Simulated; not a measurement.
# Li2AgInNd4P4, PBE: a self-consistent calculation at fixed positions

Program: an electronic-structure code (development build), plane waves with its own PAW datasets. The cell is a stack of two films. It was generated, and needn't be a real material.

## Input

Lengths are in Å, energies in eV and positions fractional. Keys for the starting density, mixing and convergence are left out.

```yaml
crystal:
  lattice:
    - [4.432682, -0.002704, 0.002879]
    - [2.213999, 3.8387, 0.000797]
    - [0.011201, -0.002889, 17.241866]
  atoms:
    - { symbol: Li, position: [0.117532, 0.948411, 0.156685] }
    - { symbol: Ag, position: [0.475281, 0.265162, 0.037105] }
    - { symbol: In, position: [0.788673, 0.68158, 0.086462] }
    - { symbol: Li, position: [0.434971, 0.332859, 0.220299] }
    - { symbol: Nd, position: [0.996337, 0.760494, 0.318274] }
    - { symbol: Nd, position: [0.312489, 0.147746, 0.492482] }
    - { symbol: Nd, position: [0.670472, 0.480369, 0.696416] }
    - { symbol: Nd, position: [0.9896, 0.749483, 0.843839] }
    - { symbol: P, position: [0.629763, 0.481339, 0.404855] }
    - { symbol: P, position: [0.957289, 0.844114, 0.614438] }
    - { symbol: P, position: [0.317091, 0.085759, 0.770438] }
    - { symbol: P, position: [0.566831, 0.473822, 0.929524] }
kpoints:
  mp_grid: { grid: [5, 5, 1], shift: [0.0, 0.0, 0.0] }
magnetization:
  spin_polarized: false
scf:
  occupations: { method: fermi_dirac }
  lower_state_search: "off"
hamiltonian:
  pseudopotentials: { kind: paw }
  xc: pbe
basis:
  ecutwfc: 420
```

## Result

- Free energy: -45944.6815 eV per cell, -3828.7235 eV per atom (its zero depends on the PAW datasets)
- Energy extrapolated to zero smearing: -45943.4558 eV per cell
- Valence electrons: 114
- k-points at the start of the run: 13
- Spin: not polarised

Electrons near each atom are the smooth valence density's integral over a sphere (radii in Å: Li 1.40, Ag 1.40, In 1.40, Nd 1.40, P 1.39). The spheres may overlap, only waves up to 11 Å⁻¹ are summed, and the values aren't ionic charges.

| Atom | Electrons |
|---|---|
| Li 1 | 2.73 |
| Ag 2 | 18.37 |
| In 3 | 11.57 |
| Li 4 | 2.68 |
| Nd 5 | 11.54 |
| Nd 6 | 11.41 |
| Nd 7 | 11.59 |
| Nd 8 | 11.58 |
| P 9 | 4.51 |
| P 10 | 4.36 |
| P 11 | 4.65 |
| P 12 | 4.61 |

Long-wave Fourier components of the smooth valence density, as its integral over the cell times exp(-iG·r), in electrons:

| h k l | d, Å | Re | Im |
|---|---|---|---|
| 0 0 1 | 17.242 | 12.5 | 2.29 |
| 0 0 2 | 8.621 | 8.44 | -3.49 |
| 0 0 3 | 5.747 | 9.14 | -22.7 |
| 0 0 4 | 4.311 | 3.61 | -19.2 |
| 1 0 0 | 3.841 | -5.90 | 5.92 |
| 0 1 0 | 3.840 | -8.52 | 1.78 |
| 1 1 0 | 3.837 | -7.73 | 20.5 |
| 1 0 1 | 3.750 | -11.6 | 7.34 |
| 0 1 -1 | 3.748 | -7.87 | 2.32 |
| 1 0 -1 | 3.748 | -5.79 | 9.06 |
| 0 1 1 | 3.748 | -6.18 | -4.10 |
| 1 1 1 | 3.746 | 8.21 | 22.0 |
| 1 1 -1 | 3.745 | -11.5 | 11.2 |
| 1 0 2 | 3.510 | -10.9 | 6.76 |

This state isn't known to be the ground state.
